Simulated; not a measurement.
# Sr4Ni4Si4, r2SCAN: a self-consistent calculation at fixed positions

Program: an electronic-structure code (development build), plane waves with its own PAW datasets. The cell is a known structure type with other elements put in, then strained and with its atoms displaced. It was generated, and needn't be a real material.

## Input

Lengths are in Å, energies in eV and positions fractional. Keys for the starting density, mixing and convergence are left out.

```yaml
crystal:
  lattice:
    - [5.69229, 0.005354, -0.002565]
    - [0.003902, 4.165397, 0.004574]
    - [-0.005106, 0.012492, 11.357104]
  atoms:
    - { symbol: Sr, position: [0.084632, 0.246339, 0.354347] }
    - { symbol: Sr, position: [0.368716, 0.713357, 0.841872] }
    - { symbol: Sr, position: [0.625496, 0.267152, 0.152037] }
    - { symbol: Sr, position: [0.886705, 0.753325, 0.636703] }
    - { symbol: Ni, position: [0.123313, 0.251895, 0.036196] }
    - { symbol: Ni, position: [0.366005, 0.716901, 0.540882] }
    - { symbol: Ni, position: [0.59063, 0.209671, 0.459428] }
    - { symbol: Ni, position: [0.885258, 0.76601, 0.947027] }
    - { symbol: Si, position: [0.372084, 0.249797, 0.633488] }
    - { symbol: Si, position: [0.11159, 0.741585, 0.127085] }
    - { symbol: Si, position: [0.884764, 0.229044, 0.876142] }
    - { symbol: Si, position: [0.669311, 0.756512, 0.370431] }
kpoints:
  mp_grid: { grid: [3, 4, 2], shift: [0.0, 0.5, 0.5] }
magnetization:
  spin_polarized: false
scf:
  occupations: { method: fermi_dirac }
  lower_state_search: "off"
hamiltonian:
  pseudopotentials: { kind: paw }
  xc: r2scan
basis:
  ecutwfc: 500
```

## Result

- Free energy: -40163.1329 eV per cell, -3346.9277 eV per atom (its zero depends on the PAW datasets)
- Energy extrapolated to zero smearing: -40163.0351 eV per cell
- Valence electrons: 128
- k-points at the start of the run: 12
- Spin: not polarised

Electrons near each atom are the smooth valence density's integral over a sphere (radii in Å: Sr 1.40, Ni 1.38, Si 1.40). The spheres may overlap, only waves up to 11 Å⁻¹ are summed, and the values aren't ionic charges.

| Atom | Electrons |
|---|---|
| Sr 1 | 8.06 |
| Sr 2 | 8.05 |
| Sr 3 | 8.02 |
| Sr 4 | 8.04 |
| Ni 5 | 17.85 |
| Ni 6 | 17.76 |
| Ni 7 | 17.85 |
| Ni 8 | 17.92 |
| Si 9 | 3.41 |
| Si 10 | 3.30 |
| Si 11 | 3.56 |
| Si 12 | 3.38 |

Long-wave Fourier components of the smooth valence density, as its integral over the cell times exp(-iG·r), in electrons:

| h k l | d, Å | Re | Im |
|---|---|---|---|
| 0 0 1 | 11.357 | -1.38 | 1.70 |
| 1 0 0 | 5.692 | 2.06 | -2.68 |
| 0 0 2 | 5.678 | 47.6 | 2.56 |
| 1 0 -1 | 5.091 | 36.5 | 0.44 |
| 1 0 1 | 5.087 | 40.6 | 2.07 |
| 0 1 0 | 4.165 | 0.49 | 0.01 |
| 1 0 -2 | 4.022 | 11.4 | -5.91 |
| 1 0 2 | 4.018 | -11.3 | -1.50 |
| 0 1 1 | 3.913 | -30.0 | -2.89 |
| 0 1 -1 | 3.908 | 28.8 | 0.43 |
| 0 0 3 | 3.786 | -2.59 | 3.43 |
| 1 1 0 | 3.365 | 0.75 | 8.85 |
| 0 1 2 | 3.362 | 1.39 | 2.69 |
| 1 -1 0 | 3.358 | 1.94 | 3.17 |

This state isn't known to be the ground state.
